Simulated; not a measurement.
# P2In2, r2SCAN: a self-consistent calculation at fixed positions

Program: an electronic-structure code (development build), plane waves with its own PAW datasets. The cell is disordered. It was generated, and needn't be a real material.

## Input

Lengths are in Å, energies in eV and positions fractional. Keys for the starting density, mixing and convergence are left out.

```yaml
crystal:
  lattice:
    - [6.528639, -0.398772, -0.085995]
    - [-0.222073, 3.924751, -0.38731]
    - [-0.322336, -0.595925, 4.228602]
  atoms:
    - { symbol: P, position: [0.703282, 0.988491, 0.432176] }
    - { symbol: P, position: [0.977731, 0.58281, 0.620947] }
    - { symbol: In, position: [0.19129, 0.027992, 0.233875] }
    - { symbol: In, position: [0.489724, 0.543309, 0.819248] }
kpoints:
  mp_grid: { grid: [3, 5, 4], shift: [0.0, 0.0, 0.5] }
magnetization:
  spin_polarized: false
scf:
  occupations: { method: fermi_dirac }
  lower_state_search: "off"
hamiltonian:
  pseudopotentials: { kind: paw }
  xc: r2scan
basis:
  ecutwfc: 500
```

## Result

- Free energy: -12740.5458 eV per cell, -3185.1365 eV per atom (its zero depends on the PAW datasets)
- Energy extrapolated to zero smearing: -12740.5082 eV per cell
- Valence electrons: 36
- k-points at the start of the run: 30
- Spin: not polarised

Electrons near each atom are the smooth valence density's integral over a sphere (radii in Å: P 1.39, In 1.40). The spheres may overlap, only waves up to 11 Å⁻¹ are summed, and the values aren't ionic charges.

| Atom | Electrons |
|---|---|
| P 1 | 4.09 |
| P 2 | 4.09 |
| In 3 | 11.28 |
| In 4 | 11.28 |

Long-wave Fourier components of the smooth valence density, as its integral over the cell times exp(-iG·r), in electrons:

| h k l | d, Å | Re | Im |
|---|---|---|---|
| 1 0 0 | 6.458 | -4.36 | -6.83 |
| 0 0 1 | 4.142 | 0.24 | -0.04 |
| 0 1 0 | 3.807 | 0.54 | 2.35 |
| 1 0 -1 | 3.675 | 2.41 | 5.67 |
| 1 -1 0 | 3.497 | 10.0 | -3.60 |
| 1 0 1 | 3.324 | -10.5 | -11.6 |
| 2 0 0 | 3.229 | 2.26 | -4.89 |
| 0 1 -1 | 3.218 | 0.95 | 16.7 |
| 1 1 0 | 3.098 | 6.59 | -6.69 |
| 1 -1 1 | 2.917 | -2.61 | 1.47 |
| 1 1 -1 | 2.845 | 10.1 | -7.32 |
| 2 0 -1 | 2.694 | 8.24 | -12.0 |
| 2 -1 0 | 2.649 | -12.3 | -9.50 |
| 0 1 1 | 2.515 | -5.16 | -12.5 |

This state isn't known to be the ground state.
